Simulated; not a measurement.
# O7Be4Te, a composed functional: a self-consistent calculation at fixed positions

Program: an electronic-structure code (development build), plane waves with its own PAW datasets. The cell is a known structure type with other elements put in, at an estimated volume, with no exact symmetry. It was generated, and needn't be a real material.

## Input

Lengths are in Å, energies in eV and positions fractional. Keys for the starting density, mixing and convergence are left out.

```yaml
crystal:
  lattice:
    - [0.00328524, 3.85015198, 3.85554379]
    - [3.84683416, 0.00334348, 3.85548555]
    - [3.84920629, 3.85246684, 0.00097037]
  atoms:
    - { symbol: O, position: [0.763387, 0.738217, 0.751188] }
    - { symbol: O, position: [0.741882, 0.268412, 0.240285] }
    - { symbol: O, position: [0.762967, 0.248486, 0.741096] }
    - { symbol: O, position: [0.238595, 0.744327, 0.742575] }
    - { symbol: O, position: [0.257105, 0.747599, 0.259427] }
    - { symbol: O, position: [0.73871, 0.743214, 0.248453] }
    - { symbol: O, position: [0.25997, 0.23793, 0.752048] }
    - { symbol: Be, position: [0.630491, 0.626796, 0.622614] }
    - { symbol: Be, position: [0.127987, 0.615079, 0.615093] }
    - { symbol: Be, position: [0.62625, 0.631039, 0.122725] }
    - { symbol: Be, position: [0.633021, 0.11354, 0.639578] }
    - { symbol: Te, position: [0.990812, 0.009352, 0.001186] }
kpoints:
  mp_grid: { grid: [4, 4, 4], shift: [0.5, 0.5, 0.0] }
magnetization:
  spin_polarized: false
scf:
  occupations: { method: fermi_dirac }
  lower_state_search: "off"
hamiltonian:
  pseudopotentials: { kind: paw }
  xc: { exchange: { pbe: 0.65, b88: 0.35 }, correlation: pbe }
basis:
  ecutwfc: 420
```

## Result

- Free energy: -11341.8286 eV per cell, -945.1524 eV per atom (its zero depends on the PAW datasets)
- Energy extrapolated to zero smearing: -11341.8285 eV per cell
- Valence electrons: 66
- k-points at the start of the run: 32
- Spin: not polarised

Electrons near each atom are the smooth valence density's integral over a sphere (radii in Å: O 0.95, Be 1.31, Te 1.40). The spheres may overlap, only waves up to 11 Å⁻¹ are summed, and the values aren't ionic charges.

| Atom | Electrons |
|---|---|
| O 1 | 5.93 |
| O 2 | 5.84 |
| O 3 | 5.89 |
| O 4 | 5.79 |
| O 5 | 5.83 |
| O 6 | 5.85 |
| O 7 | 5.86 |
| Be 8 | 3.84 |
| Be 9 | 4.57 |
| Be 10 | 4.76 |
| Be 11 | 3.90 |
| Te 12 | 15.02 |

Long-wave Fourier components of the smooth valence density, as the integral over the cell of the density times exp(-iG·r), in electrons:

| h k l | d, Å | Re | Im |
|---|---|---|---|
| 1 1 1 | 4.449 | 8.38 | -6.89 |
| 0 0 1 | 4.447 | 10.0 | 6.63 |
| 1 0 0 | 4.444 | 10.4 | 7.34 |
| 0 1 0 | 4.444 | 9.30 | 6.15 |
| 1 1 0 | 3.855 | 15.6 | -0.92 |
| 1 0 1 | 3.850 | 15.6 | 2.93 |
| 0 1 1 | 3.846 | 15.8 | -0.50 |
| 2 1 1 | 2.724 | 4.07 | 1.48 |
| 0 1 -1 | 2.724 | 4.01 | -1.59 |
| 1 2 1 | 2.723 | 4.27 | -1.94 |
| 1 1 2 | 2.723 | 4.19 | -0.35 |
| 1 0 -1 | 2.723 | 4.04 | -0.36 |
| 1 -1 0 | 2.719 | 4.05 | -0.31 |
| 2 2 1 | 2.325 | 7.24 | 3.42 |

This state isn't known to be the ground state.
